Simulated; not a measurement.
# Ni2Si6Y2, PBE +U: a self-consistent calculation at fixed positions

Program: an electronic-structure code (development build), plane waves with its own PAW datasets. The cell is a slab in vacuum. It was generated, and needn't be a real material.

## Input

Lengths are in Å, energies in eV and positions fractional. Keys for the starting density, mixing and convergence are left out.

```yaml
crystal:
  lattice:
    - [3.876685, 0.0, 0.0]
    - [-0.008106, -3.980764, 0.0]
    - [0.0, 0.0, 25.98896751]
  atoms:
    - { symbol: Ni, position: [0.746126, 0.512031, 0.58596505] }
    - { symbol: Si, position: [0.744572, 0.001185, 0.5438515] }
    - { symbol: "Y", position: [0.254179, 0.012249, 0.62717434] }
    - { symbol: Si, position: [0.245149, 0.50829, 0.54064967] }
    - { symbol: Si, position: [0.746316, 0.505932, 0.32706186] }
    - { symbol: Ni, position: [0.745606, 0.505237, 0.41148546] }
    - { symbol: Si, position: [0.765348, 0.509581, 0.67293814] }
    - { symbol: "Y", position: [0.252851, 0.003265, 0.35911928] }
    - { symbol: Si, position: [0.751883, 0.00822, 0.45407477] }
    - { symbol: Si, position: [0.257094, 0.503556, 0.44843501] }
kpoints:
  mp_grid: { grid: [5, 5, 1], shift: [0.5, 0.0, 0.0] }
magnetization:
  spin_polarized: false
scf:
  occupations: { method: fermi_dirac, width: 0.034 }
  lower_state_search: "off"
hamiltonian:
  pseudopotentials: { kind: paw }
  xc: pbe
  hubbard:
    projectors: all-electron-ortho-atomic
    sites: [{ species: Ni, l: d, u_eff: 2.54 }]
efield:
  axis: 3
  dipole_correction: true
basis:
  ecutwfc: 420
```

## Result

- Free energy: -23192.0428 eV per cell, -2319.2043 eV per atom (its zero depends on the PAW datasets)
- Energy extrapolated to zero smearing: -23192.0373 eV per cell
- Valence electrons: 82
- k-points at the start of the run: 13
- Spin: not polarised

Electrons near each atom are the smooth valence density's integral over a sphere (radii in Å: Ni 1.38, Si 1.40, Y 1.40). The spheres may overlap, only waves up to 11 Å⁻¹ are summed, and the values aren't ionic charges.

| Atom | Electrons |
|---|---|
| Ni 1 | 18.42 |
| Si 2 | 3.63 |
| Y 3 | 8.95 |
| Si 4 | 3.56 |
| Si 5 | 3.29 |
| Ni 6 | 18.55 |
| Si 7 | 3.10 |
| Y 8 | 8.95 |
| Si 9 | 3.53 |
| Si 10 | 3.74 |

Eigenvalues of the Hubbard occupation matrices (for one spin):

- Ni 1 3d: 0.85 0.90 0.90 0.91 0.91
- Ni 6 3d: 0.86 0.89 0.90 0.91 0.92

Long-wave Fourier components of the smooth valence density, as its integral over the cell times exp(-iG·r), in electrons:

| h k l | d, Å | Re | Im |
|---|---|---|---|
| 0 0 1 | 25.989 | -63.8 | -1.17 |
| 0 0 2 | 12.995 | 22.1 | 0.57 |
| 0 0 3 | 8.663 | 16.3 | 1.59 |
| 0 0 4 | 6.497 | -34.2 | -3.30 |
| 0 0 5 | 5.198 | 32.9 | 2.82 |
| 0 0 6 | 4.332 | -23.2 | -0.41 |
| 0 1 0 | 3.981 | -20.6 | 1.21 |
| 0 1 1 | 3.935 | 18.5 | -1.08 |
| 0 1 -1 | 3.935 | 18.8 | -1.06 |
| 1 0 0 | 3.877 | -1.02 | 20.6 |
| 1 0 1 | 3.834 | 0.66 | -18.4 |
| 1 0 -1 | 3.834 | 1.10 | -18.8 |
| 0 1 2 | 3.806 | -12.9 | 0.14 |
| 0 1 -2 | 3.806 | -13.4 | 1.31 |

This state isn't known to be the ground state.
